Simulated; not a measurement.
# Th2TeN2, PBE: a self-consistent calculation at fixed positions

Program: an electronic-structure code (development build), plane waves with its own PAW datasets. The cell is strained, with displaced atoms. It was generated, and needn't be a real material.

## Input

Lengths are in Å, energies in eV and positions fractional. Keys for the starting density, mixing and convergence are left out.

```yaml
crystal:
  lattice:
    - [0.043232, 4.178641, -0.071906]
    - [4.13206, 0.043232, -0.028367]
    - [2.132734, 2.225226, -6.607157]
  atoms:
    - { symbol: Th, position: [0.271607, 0.326439, 0.343091] }
    - { symbol: Th, position: [0.691336, 0.648528, 0.65241] }
    - { symbol: Te, position: [0.049944, 0.905051, 0.998016] }
    - { symbol: "N", position: [0.26684, 0.694199, 0.500235] }
    - { symbol: "N", position: [0.723503, 0.269817, 0.503404] }
kpoints:
  mp_grid: { grid: [5, 5, 3], shift: [0.5, 0.5, 0.0] }
magnetization:
  spin_polarized: false
scf:
  occupations: { method: fermi_dirac }
  lower_state_search: "off"
hamiltonian:
  pseudopotentials: { kind: paw }
  xc: pbe
basis:
  ecutwfc: 420
```

## Result

- Free energy: -34222.8720 eV per cell, -6844.5744 eV per atom (its zero depends on the PAW datasets)
- Energy extrapolated to zero smearing: -34222.8720 eV per cell
- Valence electrons: 50
- k-points at the start of the run: 38
- Spin: not polarised

Electrons near each atom are the smooth valence density's integral over a sphere (radii in Å: Th 1.40, Te 1.40, N 1.02). The spheres may overlap, only waves up to 11 Å⁻¹ are summed, and the values aren't ionic charges.

| Atom | Electrons |
|---|---|
| Th 1 | 8.83 |
| Th 2 | 8.83 |
| Te 3 | 14.15 |
| N 4 | 5.07 |
| N 5 | 5.11 |

Long-wave Fourier components of the smooth valence density, as its integral over the cell times exp(-iG·r), in electrons:

| h k l | d, Å | Re | Im |
|---|---|---|---|
| 0 0 1 | 6.554 | -5.68 | 0.14 |
| 1 0 1 | 4.019 | 4.22 | -4.55 |
| 0 1 1 | 3.955 | 6.82 | 6.44 |
| 1 0 0 | 3.940 | 6.97 | -3.99 |
| 0 1 0 | 3.925 | 1.27 | 5.82 |
| 0 0 2 | 3.277 | 14.5 | -0.03 |
| 1 0 2 | 3.072 | 16.5 | -1.58 |
| 0 1 2 | 3.022 | 13.6 | 6.18 |
| 0 1 -1 | 2.982 | 17.1 | 5.87 |
| 1 0 -1 | 2.968 | 16.9 | -2.21 |
| 1 1 1 | 2.967 | 9.27 | 3.35 |
| 1 -1 0 | 2.907 | 6.03 | -6.36 |
| 1 1 2 | 2.738 | 12.0 | 2.76 |
| 1 -1 1 | 2.672 | 9.46 | -7.17 |

This state isn't known to be the ground state.
